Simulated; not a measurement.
# O6Pb2TeAl, PBE: a self-consistent calculation at fixed positions

Program: an electronic-structure code (development build), plane waves with its own PAW datasets. The cell is a crystal's, with a point defect. It was generated, and needn't be a real material.

## Input

Lengths are in Å, energies in eV and positions fractional. Keys for the starting density, mixing and convergence are left out.

```yaml
crystal:
  lattice:
    - [0.0017, 3.912444, 3.911364]
    - [3.913593, 0.000638, 3.912426]
    - [3.912594, 3.912507, 0.001638]
  atoms:
    - { symbol: O, position: [0.735434, 0.25664, 0.275654] }
    - { symbol: O, position: [0.247437, 0.72425, 0.261409] }
    - { symbol: O, position: [0.283637, 0.745377, 0.713744] }
    - { symbol: O, position: [0.734425, 0.2533, 0.750899] }
    - { symbol: O, position: [0.228437, 0.287125, 0.741091] }
    - { symbol: O, position: [0.742104, 0.7259, 0.275518] }
    - { symbol: Pb, position: [0.256567, 0.252562, 0.270134] }
    - { symbol: Pb, position: [0.788072, 0.730513, 0.731866] }
    - { symbol: Te, position: [0.525374, 0.492467, 0.492511] }
    - { symbol: Al, position: [0.005001, 0.009129, 0.006989] }
kpoints:
  mp_grid: { grid: [4, 4, 4], shift: [0.0, 0.0, 0.0] }
magnetization:
  spin_polarized: false
scf:
  occupations: { method: fermi_dirac }
  lower_state_search: "off"
hamiltonian:
  pseudopotentials: { kind: paw }
  xc: pbe
total_charge: -1
basis:
  ecutwfc: 420
```

## Result

- Free energy: -34715.4803 eV per cell, -3471.5480 eV per atom (its zero depends on the PAW datasets)
- Energy extrapolated to zero smearing: -34715.4534 eV per cell
- Valence electrons: 84
- k-points at the start of the run: 36
- Spin: not polarised

Electrons near each atom are the smooth valence density's integral over a sphere (radii in Å: O 0.95, Pb 1.40, Te 1.40, Al 1.40). The spheres may overlap, only waves up to 11 Å⁻¹ are summed, and the values aren't ionic charges.

| Atom | Electrons |
|---|---|
| O 1 | 5.92 |
| O 2 | 5.79 |
| O 3 | 5.83 |
| O 4 | 5.86 |
| O 5 | 5.80 |
| O 6 | 5.91 |
| Pb 7 | 12.01 |
| Pb 8 | 12.02 |
| Te 9 | 16.34 |
| Al 10 | 2.74 |

Long-wave Fourier components of the smooth valence density, as its integral over the cell times exp(-iG·r), in electrons:

| h k l | d, Å | Re | Im |
|---|---|---|---|
| 1 1 1 | 4.519 | -9.94 | 0.47 |
| 0 1 0 | 4.518 | -15.4 | -0.68 |
| 0 0 1 | 4.516 | -16.6 | -0.57 |
| 1 0 0 | 4.516 | -10.1 | 1.63 |
| 0 1 1 | 3.912 | 4.05 | -0.79 |
| 1 0 1 | 3.912 | 3.60 | 1.32 |
| 1 1 0 | 3.911 | 3.54 | 0.37 |
| 1 2 1 | 2.767 | 13.9 | 1.26 |
| 1 1 2 | 2.767 | 13.9 | -2.42 |
| 2 1 1 | 2.766 | 13.4 | -7.92 |
| 1 -1 0 | 2.766 | 13.3 | -2.65 |
| 0 1 -1 | 2.766 | 14.3 | -0.55 |
| 1 0 -1 | 2.765 | 13.9 | -3.18 |
| 1 2 2 | 2.360 | -8.45 | 0.05 |

This state isn't known to be the ground state.
